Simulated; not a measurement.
# Ca2Mo2O7, PBEsol: a self-consistent calculation at fixed positions

Program: an electronic-structure code (development build), plane waves with its own PAW datasets. The cell is a crystal's, with a point defect. It was generated, and needn't be a real material.

## Input

Lengths are in Å, energies in eV and positions fractional. Keys for the starting density, mixing and convergence are left out.

```yaml
crystal:
  lattice:
    - [-0.005329, 5.116892, -0.006395]
    - [5.133338, -0.005329, -0.001942]
    - [2.566129, 2.562777, -5.605375]
  atoms:
    - { symbol: Ca, position: [0.880294, 0.606156, 0.742492] }
    - { symbol: Ca, position: [0.126595, 0.379289, 0.254583] }
    - { symbol: Mo, position: [0.387688, 0.128546, 0.734069] }
    - { symbol: Mo, position: [0.602745, 0.883438, 0.251209] }
    - { symbol: O, position: [0.235575, 0.346991, 0.566816] }
    - { symbol: O, position: [0.708059, 0.071529, 0.571434] }
    - { symbol: O, position: [0.563029, 0.684279, 0.078001] }
    - { symbol: O, position: [0.77144, 0.620001, 0.431729] }
    - { symbol: O, position: [0.146849, 0.807643, 0.901173] }
    - { symbol: O, position: [0.281637, 0.951325, 0.417525] }
    - { symbol: O, position: [0.458581, 0.296026, 0.901628] }
kpoints:
  mp_grid: { grid: [4, 4, 3], shift: [0.5, 0.0, 0.0] }
magnetization:
  spin_polarized: false
scf:
  occupations: { method: methfessel_paxton, width: 0.0203 }
  lower_state_search: "off"
hamiltonian:
  pseudopotentials: { kind: paw }
  xc: pbesol
basis:
  ecutwfc: 420
```

## Result

- Free energy: -17314.9377 eV per cell, -1574.0852 eV per atom (its zero depends on the PAW datasets)
- Energy extrapolated to zero smearing: -17314.9377 eV per cell
- Valence electrons: 90
- k-points at the start of the run: 24
- Spin: not polarised

Electrons near each atom are the smooth valence density's integral over a sphere (radii in Å: Ca 1.40, Mo 1.40, O 0.95). The spheres may overlap, only waves up to 11 Å⁻¹ are summed, and the values aren't ionic charges.

| Atom | Electrons |
|---|---|
| Ca 1 | 8.57 |
| Ca 2 | 8.60 |
| Mo 3 | 15.15 |
| Mo 4 | 13.50 |
| O 5 | 5.88 |
| O 6 | 5.86 |
| O 7 | 5.66 |
| O 8 | 5.67 |
| O 9 | 5.79 |
| O 10 | 5.80 |
| O 11 | 5.75 |

Long-wave Fourier components of the smooth valence density, as its integral over the cell times exp(-iG·r), in electrons:

| h k l | d, Å | Re | Im |
|---|---|---|---|
| 0 0 1 | 5.601 | -7.79 | 3.30 |
| 0 1 1 | 4.668 | 7.87 | 6.34 |
| 0 1 0 | 4.665 | 4.75 | 2.29 |
| 1 0 1 | 4.659 | 1.94 | -0.57 |
| 1 0 0 | 4.650 | -13.7 | -4.29 |
| 1 -1 0 | 3.628 | 1.31 | -6.40 |
| 1 1 1 | 3.620 | -2.02 | 4.07 |
| 1 -1 1 | 3.047 | 28.2 | -2.79 |
| 1 1 2 | 3.044 | 25.8 | 5.43 |
| 1 -1 -1 | 3.043 | -24.4 | -0.49 |
| 1 1 0 | 3.037 | -27.9 | 0.45 |
| 0 1 2 | 3.021 | -7.33 | 2.84 |
| 1 0 2 | 3.020 | 6.36 | 3.33 |
| 0 1 -1 | 3.019 | -12.9 | 4.79 |

This state isn't known to be the ground state.
